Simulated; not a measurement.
# Hg2Cs4Cl4I4Ag6P2O8, r2SCAN: a self-consistent calculation at fixed positions

Program: an electronic-structure code (development build), plane waves with its own PAW datasets. The cell is a stack of two films. It was generated, and needn't be a real material.

## Input

Lengths are in Å, energies in eV and positions fractional. Keys for the starting density, mixing and convergence are left out.

```yaml
crystal:
  lattice:
    - [9.446675, -0.071566, -0.206312]
    - [0.05164, -6.87351, -0.354014]
    - [-0.269928, 0.641902, 12.777829]
  atoms:
    - { symbol: Hg, position: [0.053297, 0.899976, 0.387007] }
    - { symbol: Hg, position: [0.633121, 0.386167, 0.324374] }
    - { symbol: Cs, position: [0.776913, 0.878414, 0.096812] }
    - { symbol: Cs, position: [0.929289, 0.391617, 0.59721] }
    - { symbol: Cl, position: [0.192835, 0.661942, 0.530944] }
    - { symbol: Cl, position: [0.534491, 0.166146, 0.190142] }
    - { symbol: Cl, position: [0.177001, 0.129651, 0.52092] }
    - { symbol: Cl, position: [0.520683, 0.649013, 0.192297] }
    - { symbol: Cs, position: [0.448465, 0.872854, 0.45724] }
    - { symbol: Cs, position: [0.240697, 0.411186, 0.242626] }
    - { symbol: I, position: [0.848552, 0.881224, 0.502741] }
    - { symbol: I, position: [0.878544, 0.390548, 0.205498] }
    - { symbol: I, position: [0.149736, 0.890029, 0.140177] }
    - { symbol: I, position: [0.541171, 0.394625, 0.56379] }
    - { symbol: Ag, position: [0.597361, 0.054819, 0.825404] }
    - { symbol: Ag, position: [0.837996, 0.560816, 0.837004] }
    - { symbol: Ag, position: [0.350774, 0.074887, 0.958076] }
    - { symbol: Ag, position: [0.111314, 0.557601, 0.962401] }
    - { symbol: Ag, position: [0.212107, 0.804557, 0.764979] }
    - { symbol: Ag, position: [0.225352, 0.312987, 0.749728] }
    - { symbol: P, position: [0.463329, 0.559863, 0.896693] }
    - { symbol: P, position: [0.990123, 0.04977, 0.893132] }
    - { symbol: O, position: [0.616687, 0.704845, 0.887091] }
    - { symbol: O, position: [0.991853, 0.91633, 0.802375] }
    - { symbol: O, position: [0.33332, 0.700821, 0.885598] }
    - { symbol: O, position: [0.974646, 0.911217, 0.962293] }
    - { symbol: O, position: [0.465753, 0.386342, 0.824822] }
    - { symbol: O, position: [0.118156, 0.21299, 0.907342] }
    - { symbol: O, position: [0.481764, 0.415651, 0.965139] }
    - { symbol: O, position: [0.821481, 0.208379, 0.893552] }
kpoints:
  mp_grid: { grid: [2, 3, 2], shift: [0.0, 0.0, 0.0] }
magnetization:
  spin_polarized: false
scf:
  occupations: { method: cold, width: 0.1883 }
  lower_state_search: "off"
hamiltonian:
  pseudopotentials: { kind: paw }
  xc: r2scan
basis:
  ecutwfc: 500
```

## Result

- Free energy: -136537.3831 eV per cell, -4551.2461 eV per atom (its zero depends on the PAW datasets)
- Energy extrapolated to zero smearing: -136537.3738 eV per cell
- Valence electrons: 344
- k-points at the start of the run: 8
- Spin: not polarised

Electrons near each atom are the smooth valence density's integral over a sphere (radii in Å: Hg 1.40, Cs 1.40, Cl 1.28, I 1.40, Ag 1.40, P 1.39, O 0.95). The spheres may overlap, only waves up to 11 Å⁻¹ are summed, and the values aren't ionic charges.

| Atom | Electrons |
|---|---|
| Hg 1 | 18.58 |
| Hg 2 | 18.51 |
| Cs 3 | 6.73 |
| Cs 4 | 6.70 |
| Cl 5 | 6.21 |
| Cl 6 | 6.28 |
| Cl 7 | 6.26 |
| Cl 8 | 6.20 |
| Cs 9 | 6.71 |
| Cs 10 | 6.70 |
| I 11 | 15.19 |
| I 12 | 15.11 |
| I 13 | 15.04 |
| I 14 | 15.04 |
| Ag 15 | 17.72 |
| Ag 16 | 17.75 |
| Ag 17 | 17.75 |
| Ag 18 | 17.78 |
| Ag 19 | 17.96 |
| Ag 20 | 17.77 |
| P 21 | 10.07 |
| P 22 | 9.72 |
| O 23 | 5.61 |
| O 24 | 6.04 |
| O 25 | 5.86 |
| O 26 | 6.10 |
| O 27 | 5.97 |
| O 28 | 5.73 |
| O 29 | 6.00 |
| O 30 | 5.51 |

Long-wave Fourier components of the smooth valence density, as its integral over the cell times exp(-iG·r), in electrons:

| h k l | d, Å | Re | Im |
|---|---|---|---|
| 0 0 1 | 12.719 | 41.6 | 39.5 |
| 1 0 0 | 9.440 | 18.3 | -22.8 |
| 1 0 -1 | 7.737 | -25.3 | -15.2 |
| 1 0 1 | 7.433 | 25.2 | -24.1 |
| 0 1 0 | 6.847 | -2.23 | 0.58 |
| 0 0 2 | 6.360 | -4.06 | 66.8 |
| 0 1 -1 | 6.300 | -0.27 | -0.06 |
| 0 1 1 | 5.790 | -0.38 | 0.31 |
| 1 1 0 | 5.574 | 31.1 | 17.6 |
| 1 -1 0 | 5.511 | 4.75 | -57.9 |
| 1 0 -2 | 5.380 | 13.3 | -1.70 |
| 1 1 -1 | 5.319 | -16.6 | 26.9 |
| 1 0 2 | 5.175 | 0.95 | -8.36 |
| 1 -1 1 | 5.165 | -42.8 | 3.68 |

This state isn't known to be the ground state.
